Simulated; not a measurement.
# As3I3Sr6, r2SCAN: a self-consistent calculation at fixed positions

Program: an electronic-structure code (development build), plane waves with its own PAW datasets. The cell is a slab in vacuum. It was generated, and needn't be a real material.

## Input

Lengths are in Å, energies in eV and positions fractional. Keys for the starting density, mixing and convergence are left out.

```yaml
crystal:
  lattice:
    - [7.869913, 0.0, 0.0]
    - [-0.007751, 4.406583, 0.0]
    - [0.0, 0.0, 26.45381749]
  atoms:
    - { symbol: As, position: [0.500064, 0.629912, 0.32372033] }
    - { symbol: As, position: [0.750446, 0.093524, 0.46604758] }
    - { symbol: As, position: [0.888298, 0.697737, 0.59985488] }
    - { symbol: I, position: [0.019418, 0.096554, 0.32131468] }
    - { symbol: I, position: [0.230368, 0.614993, 0.46790316] }
    - { symbol: I, position: [0.399671, 0.092168, 0.59977571] }
    - { symbol: Sr, position: [0.819529, 0.573735, 0.3945248] }
    - { symbol: Sr, position: [0.01012, 0.152187, 0.54019456] }
    - { symbol: Sr, position: [0.189287, 0.633339, 0.67868532] }
    - { symbol: Sr, position: [0.435067, 0.123835, 0.38662584] }
    - { symbol: Sr, position: [0.59384, 0.694796, 0.53282093] }
    - { symbol: Sr, position: [0.788251, 0.057649, 0.65961829] }
kpoints:
  mp_grid: { grid: [3, 4, 1], shift: [0.5, 0.5, 0.0] }
magnetization:
  spin_polarized: false
scf:
  occupations: { method: fermi_dirac }
  lower_state_search: "off"
hamiltonian:
  pseudopotentials: { kind: paw }
  xc: r2scan
efield:
  axis: 3
  dipole_correction: true
basis:
  ecutwfc: 500
```

## Result

- Free energy: -58518.8009 eV per cell, -4876.5667 eV per atom (its zero depends on the PAW datasets)
- Energy extrapolated to zero smearing: -58518.6320 eV per cell
- Valence electrons: 156
- k-points at the start of the run: 6
- Spin: not polarised

Electrons near each atom are the smooth valence density's integral over a sphere (radii in Å: As 1.40, I 1.40, Sr 1.40). The spheres may overlap, only waves up to 11 Å⁻¹ are summed, and the values aren't ionic charges.

| Atom | Electrons |
|---|---|
| As 1 | 13.88 |
| As 2 | 14.27 |
| As 3 | 14.50 |
| I 4 | 15.09 |
| I 5 | 15.17 |
| I 6 | 15.21 |
| Sr 7 | 8.06 |
| Sr 8 | 8.15 |
| Sr 9 | 7.95 |
| Sr 10 | 8.10 |
| Sr 11 | 8.15 |
| Sr 12 | 8.26 |

Long-wave Fourier components of the smooth valence density, as its integral over the cell times exp(-iG·r), in electrons:

| h k l | d, Å | Re | Im |
|---|---|---|---|
| 0 0 1 | 26.454 | -115 | -7.38 |
| 0 0 2 | 13.227 | 29.9 | 1.79 |
| 0 0 3 | 8.818 | 26.1 | 12.3 |
| 1 0 0 | 7.870 | 4.28 | 5.95 |
| 1 0 1 | 7.543 | -1.71 | -1.29 |
| 1 0 -1 | 7.543 | -1.72 | -12.2 |
| 1 0 2 | 6.763 | -1.49 | 0.10 |
| 1 0 -2 | 6.763 | -2.64 | 13.1 |
| 0 0 4 | 6.614 | -22.9 | -16.4 |
| 1 0 3 | 5.872 | 0.12 | 0.44 |
| 1 0 -3 | 5.872 | 1.82 | -4.80 |
| 0 0 5 | 5.291 | -7.20 | 0.23 |
| 1 0 4 | 5.063 | 4.42 | -1.77 |
| 1 0 -4 | 5.063 | 4.41 | -7.06 |

This state isn't known to be the ground state.
